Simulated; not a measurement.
# Gd3Se, PBE: a self-consistent calculation at fixed positions

Program: an electronic-structure code (development build), plane waves with its own PAW datasets. The cell is a known structure type with other elements put in, at an estimated volume. It was generated, and needn't be a real material.

## Input

Lengths are in Å, energies in eV and positions fractional. Keys for the starting density, mixing and convergence are left out.

```yaml
crystal:
  lattice:
    - [4.78310823, 0.0, 0.0]
    - [0.0, 4.78310823, 0.0]
    - [0.0, 0.0, 4.73394532]
  atoms:
    - { symbol: Gd, position: [0.0, 0.5, 0.5], spin: 7, spin_axis: [0.0, 0.0, 1.0] }
    - { symbol: Gd, position: [0.5, 0.0, 0.5], spin: -7, spin_axis: [0.0, 0.0, 1.0] }
    - { symbol: Gd, position: [0.5, 0.5, 0.0], spin: 7, spin_axis: [0.0, 0.0, 1.0] }
    - { symbol: Se, position: [0.0, 0.0, 0.0] }
kpoints:
  mp_grid: { grid: [4, 4, 4], shift: [0.5, 0.5, 0.5] }
magnetization:
  noncollinear: true
  spin_orbit: false
scf:
  occupations: { method: fermi_dirac, width: 0.0102 }
hamiltonian:
  pseudopotentials: { kind: paw }
  xc: pbe
basis:
  ecutwfc: 420
```

## Result

- Free energy: -33467.4677 eV per cell, -8366.8669 eV per atom (its zero depends on the PAW datasets)
- Energy extrapolated to zero smearing: -33467.4666 eV per cell
- Valence electrons: 70
- k-points at the start of the run: 8
- Spin: spinor wavefunctions
- Total spin moment of the cell: about (0.0, 0.0, 7.2) μB

Electrons near each atom are the smooth valence density's integral over a sphere (radii in Å: Gd 1.40, Se 1.40). The spheres may overlap, only waves up to 11 Å⁻¹ are summed, and the values aren't ionic charges. The spin moments are the program's own, under a smooth weight round each atom that overlaps its neighbours', so an atom can show some of a neighbour's spin and they needn't add up to the total.

| Atom | Electrons | Spin moment (x, y, z), μB |
|---|---|---|
| Gd 1 | 15.84 | 0.00, 0.00, 6.70 |
| Gd 2 | 15.84 | 0.00, 0.00, -6.71 |
| Gd 3 | 15.85 | 0.00, 0.00, 6.70 |
| Se 4 | 14.91 | 0.00, 0.00, 0.00 |

Long-wave Fourier components of the smooth valence density, as its integral over the cell times exp(-iG·r), in electrons:

| h k l | d, Å | Re | Im |
|---|---|---|---|
| 0 1 0 | 4.783 | -0.61 | 0.00 |
| 1 0 0 | 4.783 | -0.66 | 0.00 |
| 0 0 1 | 4.734 | -0.63 | 0.00 |
| 1 1 0 | 3.382 | 0.35 | 0.00 |
| 1 -1 0 | 3.382 | 0.35 | 0.00 |
| 0 1 1 | 3.365 | 0.37 | 0.00 |
| 0 1 -1 | 3.365 | 0.37 | 0.00 |
| 1 0 1 | 3.365 | 0.35 | 0.00 |
| 1 0 -1 | 3.365 | 0.35 | 0.00 |
| 1 1 1 | 2.752 | 39.1 | 0.00 |
| 1 1 -1 | 2.752 | 39.1 | 0.00 |
| 1 -1 1 | 2.752 | 39.1 | 0.00 |
| 1 -1 -1 | 2.752 | 39.1 | 0.00 |
| 0 2 0 | 2.392 | 34.0 | 0.00 |

This state isn't known to be the ground state.
